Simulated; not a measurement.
# Zn13Rh, a composed functional: a self-consistent calculation at fixed positions

Program: an electronic-structure code (development build), plane waves with its own PAW datasets. The cell is a known structure type with other elements put in, at an estimated volume. It was generated, and needn't be a real material.

## Input

Lengths are in Å, energies in eV and positions fractional. Keys for the starting density, mixing and convergence are left out.

```yaml
crystal:
  lattice:
    - [3.681249, 3.785164, 4.017036]
    - [3.681249, -3.785164, 4.017036]
    - [3.002944, 0.0, -4.017036]
  atoms:
    - { symbol: Zn, position: [0.3755, 0.7805, 0.322] }
    - { symbol: Zn, position: [0.2195, 0.6245, 0.678] }
    - { symbol: Zn, position: [0.6245, 0.2195, 0.678] }
    - { symbol: Zn, position: [0.7805, 0.3755, 0.322] }
    - { symbol: Rh, position: [0.0, 0.0, 0.5] }
    - { symbol: Zn, position: [0.353, 0.0, 0.8] }
    - { symbol: Zn, position: [0.0, 0.647, 0.2] }
    - { symbol: Zn, position: [0.647, 0.0, 0.2] }
    - { symbol: Zn, position: [0.0, 0.353, 0.8] }
    - { symbol: Zn, position: [0.219, 0.219, 0.361] }
    - { symbol: Zn, position: [0.781, 0.781, 0.639] }
    - { symbol: Zn, position: [0.611, 0.611, 0.93] }
    - { symbol: Zn, position: [0.389, 0.389, 0.07] }
    - { symbol: Zn, position: [0.0, 0.0, 0.0] }
kpoints:
  mp_grid: { grid: [3, 3, 4], shift: [0.5, 0.5, 0.0] }
magnetization:
  spin_polarized: false
scf:
  occupations: { method: fermi_dirac, width: 0.0192 }
  lower_state_search: "off"
hamiltonian:
  pseudopotentials: { kind: paw }
  xc: { exchange: r2scan, correlation: pbe }
basis:
  ecutwfc: 500
```

## Result

- Free energy: -49642.5562 eV per cell, -3545.8969 eV per atom (its zero depends on the PAW datasets)
- Energy extrapolated to zero smearing: -49642.5554 eV per cell
- Valence electrons: 173
- k-points at the start of the run: 14
- Spin: not polarised

Electrons near each atom are the smooth valence density's integral over a sphere (radii in Å: Zn 1.40, Rh 1.40). The spheres may overlap, only waves up to 11 Å⁻¹ are summed, and the values aren't ionic charges.

| Atom | Electrons |
|---|---|
| Zn 1 | 11.35 |
| Zn 2 | 11.35 |
| Zn 3 | 11.35 |
| Zn 4 | 11.35 |
| Rh 5 | 16.67 |
| Zn 6 | 11.44 |
| Zn 7 | 11.44 |
| Zn 8 | 11.44 |
| Zn 9 | 11.44 |
| Zn 10 | 11.36 |
| Zn 11 | 11.36 |
| Zn 12 | 11.46 |
| Zn 13 | 11.46 |
| Zn 14 | 11.54 |

Long-wave Fourier components of the smooth valence density, as its integral over the cell times exp(-iG·r), in electrons:

| h k l | d, Å | Re | Im |
|---|---|---|---|
| 0 1 0 | 6.181 | 10.9 | 0.00 |
| 1 0 0 | 6.181 | 10.9 | 0.00 |
| 1 1 0 | 5.354 | 7.41 | 0.00 |
| 0 0 1 | 4.928 | -3.77 | 0.00 |
| 0 1 -1 | 4.072 | -12.2 | 0.00 |
| 1 0 -1 | 4.072 | -12.2 | 0.00 |
| 1 1 -1 | 4.017 | -8.44 | 0.00 |
| 1 -1 0 | 3.785 | 5.93 | 0.00 |
| 0 1 1 | 3.666 | -12.2 | 0.00 |
| 1 0 1 | 3.666 | -12.2 | 0.00 |
| 1 1 1 | 3.330 | -1.98 | 0.00 |
| 2 1 0 | 3.228 | 2.88 | 0.00 |
| 1 2 0 | 3.228 | 2.88 | 0.00 |
| 0 2 0 | 3.091 | 3.46 | 0.00 |

This state isn't known to be the ground state.
